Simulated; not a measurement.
# AlS7SeMo4, r2SCAN: a self-consistent calculation at fixed positions

Program: an electronic-structure code (development build), plane waves with its own PAW datasets. The cell is a crystal's, with a point defect. It was generated, and needn't be a real material.

## Input

Lengths are in Å, energies in eV and positions fractional. Keys for the starting density, mixing and convergence are left out.

```yaml
crystal:
  lattice:
    - [-0.103891, 4.884587, 4.814059]
    - [5.10883, -0.185096, 4.895264]
    - [4.853933, 4.710895, 0.069801]
  atoms:
    - { symbol: Al, position: [0.980967, 0.004798, 0.984626] }
    - { symbol: S, position: [0.622421, 0.631449, 0.658308] }
    - { symbol: S, position: [0.116109, 0.586637, 0.660235] }
    - { symbol: S, position: [0.651207, 0.627645, 0.097701] }
    - { symbol: S, position: [0.615552, 0.095239, 0.704343] }
    - { symbol: S, position: [0.209272, 0.111797, 0.1201] }
    - { symbol: S, position: [0.620009, 0.109307, 0.15171] }
    - { symbol: S, position: [0.119181, 0.124769, 0.628573] }
    - { symbol: Se, position: [0.115144, 0.577546, 0.128754] }
    - { symbol: Mo, position: [0.366956, 0.411345, 0.395645] }
    - { symbol: Mo, position: [0.787838, 0.42107, 0.396508] }
    - { symbol: Mo, position: [0.377504, 0.416615, 0.793243] }
    - { symbol: Mo, position: [0.401974, 0.828259, 0.380356] }
kpoints:
  mp_grid: { grid: [3, 3, 4], shift: [0.0, 0.5, 0.5] }
magnetization:
  spin_polarized: false
scf:
  occupations: { method: fermi_dirac, width: 0.0476 }
  lower_state_search: "off"
hamiltonian:
  pseudopotentials: { kind: paw }
  xc: r2scan
basis:
  ecutwfc: 500
```

## Result

- Free energy: -32236.1165 eV per cell, -2479.7013 eV per atom (its zero depends on the PAW datasets)
- Energy extrapolated to zero smearing: -32236.0849 eV per cell
- Valence electrons: 117
- k-points at the start of the run: 18
- Spin: not polarised

Electrons near each atom are the smooth valence density's integral over a sphere (radii in Å: Al 1.40, S 1.32, Se 1.40, Mo 1.40). The spheres may overlap, only waves up to 11 Å⁻¹ are summed, and the values aren't ionic charges.

| Atom | Electrons |
|---|---|
| Al 1 | 2.76 |
| S 2 | 5.52 |
| S 3 | 6.04 |
| S 4 | 5.66 |
| S 5 | 5.41 |
| S 6 | 5.57 |
| S 7 | 5.56 |
| S 8 | 5.60 |
| Se 9 | 15.42 |
| Mo 10 | 12.77 |
| Mo 11 | 12.95 |
| Mo 12 | 13.51 |
| Mo 13 | 12.85 |

Long-wave Fourier components of the smooth valence density, as its integral over the cell times exp(-iG·r), in electrons:

| h k l | d, Å | Re | Im |
|---|---|---|---|
| 0 1 0 | 5.866 | -31.5 | -3.43 |
| 1 0 0 | 5.740 | -15.6 | -18.7 |
| 1 1 1 | 5.587 | -18.8 | 21.3 |
| 0 0 1 | 5.483 | -11.8 | -14.6 |
| 0 1 1 | 5.022 | 12.0 | 7.76 |
| 1 0 1 | 4.881 | 11.2 | -6.00 |
| 1 1 0 | 4.818 | 0.33 | 8.45 |
| 1 -1 0 | 3.634 | -4.65 | 4.20 |
| 1 2 1 | 3.531 | -3.52 | -4.06 |
| 0 1 -1 | 3.430 | -4.23 | -1.29 |
| 2 1 1 | 3.428 | 11.6 | 4.82 |
| 1 0 -1 | 3.425 | 11.4 | 0.29 |
| 1 1 2 | 3.380 | 11.4 | 0.93 |
| 0 2 1 | 3.098 | 5.14 | -22.0 |

This state isn't known to be the ground state.
